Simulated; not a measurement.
# NaHgP3, PBE: a self-consistent calculation at fixed positions

Program: an electronic-structure code (development build), plane waves with its own PAW datasets. The cell is a known structure type with other elements put in, at an estimated volume. It was generated, and needn't be a real material.

## Input

Lengths are in Å, energies in eV and positions fractional. Keys for the starting density, mixing and convergence are left out.

```yaml
crystal:
  lattice:
    - [4.578544, 0.0, 0.0]
    - [0.0, 4.578544, 0.0]
    - [0.0, 0.0, 4.578544]
  atoms:
    - { symbol: Na, position: [0.0, 0.0, 0.0] }
    - { symbol: Hg, position: [0.5, 0.5, 0.5] }
    - { symbol: P, position: [0.0, 0.5, 0.5] }
    - { symbol: P, position: [0.5, 0.0, 0.5] }
    - { symbol: P, position: [0.5, 0.5, 0.0] }
kpoints:
  mp_grid: { grid: [4, 4, 4], shift: [0.0, 0.0, 0.0] }
magnetization:
  spin_polarized: false
scf:
  occupations: { method: fermi_dirac }
  lower_state_search: "off"
hamiltonian:
  pseudopotentials: { kind: paw }
  xc: pbe
basis:
  ecutwfc: 420
```

## Result

- Free energy: -17559.8394 eV per cell, -3511.9679 eV per atom (its zero depends on the PAW datasets)
- Energy extrapolated to zero smearing: -17559.7873 eV per cell
- Valence electrons: 44
- k-points at the start of the run: 10
- Spin: not polarised

Electrons near each atom are the smooth valence density's integral over a sphere (radii in Å: Na 1.40, Hg 1.40, P 1.39). The spheres may overlap, only waves up to 11 Å⁻¹ are summed, and the values aren't ionic charges.

| Atom | Electrons |
|---|---|
| Na 1 | 8.23 |
| Hg 2 | 19.52 |
| P 3 | 4.64 |
| P 4 | 4.64 |
| P 5 | 4.64 |

Long-wave Fourier components of the smooth valence density, as its integral over the cell times exp(-iG·r), in electrons:

| h k l | d, Å | Re | Im |
|---|---|---|---|
| 0 0 1 | 4.579 | -11.5 | 0.00 |
| 0 1 0 | 4.579 | -11.5 | 0.00 |
| 1 0 0 | 4.579 | -11.5 | 0.00 |
| 0 1 1 | 3.237 | 17.9 | 0.00 |
| 0 1 -1 | 3.237 | 17.9 | 0.00 |
| 1 0 1 | 3.237 | 17.9 | 0.00 |
| 1 0 -1 | 3.237 | 17.9 | 0.00 |
| 1 1 0 | 3.237 | 17.9 | 0.00 |
| 1 -1 0 | 3.237 | 17.9 | 0.00 |
| 1 1 1 | 2.643 | -1.07 | 0.00 |
| 1 1 -1 | 2.643 | -1.07 | 0.00 |
| 1 -1 1 | 2.643 | -1.07 | 0.00 |
| 1 -1 -1 | 2.643 | -1.07 | 0.00 |
| 0 0 2 | 2.289 | 17.4 | 0.00 |

This state isn't known to be the ground state.
